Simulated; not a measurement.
# CsYCl6, r2SCAN: a self-consistent calculation at fixed positions

Program: an electronic-structure code (development build), plane waves with its own PAW datasets. The cell is a crystal's, with a point defect. It was generated, and needn't be a real material.

## Input

Lengths are in Å, energies in eV and positions fractional. Keys for the starting density, mixing and convergence are left out.

```yaml
crystal:
  lattice:
    - [0.150237, 5.490968, 5.27062]
    - [5.268735, 0.15019, 5.270666]
    - [5.393926, 5.616206, 0.025]
  atoms:
    - { symbol: Cs, position: [0.757215, 0.744368, 0.728016] }
    - { symbol: "Y", position: [0.000593, 0.989804, 0.993357] }
    - { symbol: Cl, position: [0.75032, 0.295001, 0.212306] }
    - { symbol: Cl, position: [0.251748, 0.764585, 0.283193] }
    - { symbol: Cl, position: [0.260564, 0.777382, 0.750247] }
    - { symbol: Cl, position: [0.733084, 0.27841, 0.802393] }
    - { symbol: Cl, position: [0.237216, 0.265013, 0.752623] }
    - { symbol: Cl, position: [0.728147, 0.771312, 0.243766] }
kpoints:
  mp_grid: { grid: [3, 3, 3], shift: [0.5, 0.5, 0.0] }
magnetization:
  spin_polarized: false
scf:
  occupations: { method: fermi_dirac }
  lower_state_search: "off"
hamiltonian:
  pseudopotentials: { kind: paw }
  xc: r2scan
total_charge: -2
basis:
  ecutwfc: 500
```

## Result

- Free energy: -16059.8141 eV per cell, -2007.4768 eV per atom (its zero depends on the PAW datasets)
- Energy extrapolated to zero smearing: -16059.8141 eV per cell
- Valence electrons: 64
- k-points at the start of the run: 14
- Spin: not polarised

Electrons near each atom are the smooth valence density's integral over a sphere (radii in Å: Cs 1.40, Y 1.40, Cl 1.28). The spheres may overlap, only waves up to 11 Å⁻¹ are summed, and the values aren't ionic charges.

| Atom | Electrons |
|---|---|
| Cs 1 | 6.71 |
| Y 2 | 8.91 |
| Cl 3 | 6.26 |
| Cl 4 | 6.23 |
| Cl 5 | 6.33 |
| Cl 6 | 6.30 |
| Cl 7 | 6.27 |
| Cl 8 | 6.28 |

Long-wave Fourier components of the smooth valence density, as its integral over the cell times exp(-iG·r), in electrons:

| h k l | d, Å | Re | Im |
|---|---|---|---|
| 1 1 1 | 6.274 | 10.7 | -6.25 |
| 0 0 1 | 6.235 | 10.3 | 6.75 |
| 0 1 0 | 6.048 | 7.39 | 7.09 |
| 1 0 0 | 6.046 | 7.45 | 6.40 |
| 1 0 1 | 5.473 | 13.8 | 4.70 |
| 1 1 0 | 5.258 | 13.1 | -3.38 |
| 0 1 1 | 5.251 | 12.7 | -4.61 |
| 1 1 2 | 3.890 | 3.40 | 8.16 |
| 2 1 1 | 3.800 | 1.71 | 1.18 |
| 0 1 -1 | 3.783 | 0.97 | -3.48 |
| 1 2 1 | 3.724 | 0.91 | 1.82 |
| 1 0 -1 | 3.707 | 1.04 | 2.23 |
| 1 -1 0 | 3.696 | 1.55 | -2.20 |
| 2 1 2 | 3.329 | 5.93 | 4.52 |

This state isn't known to be the ground state.
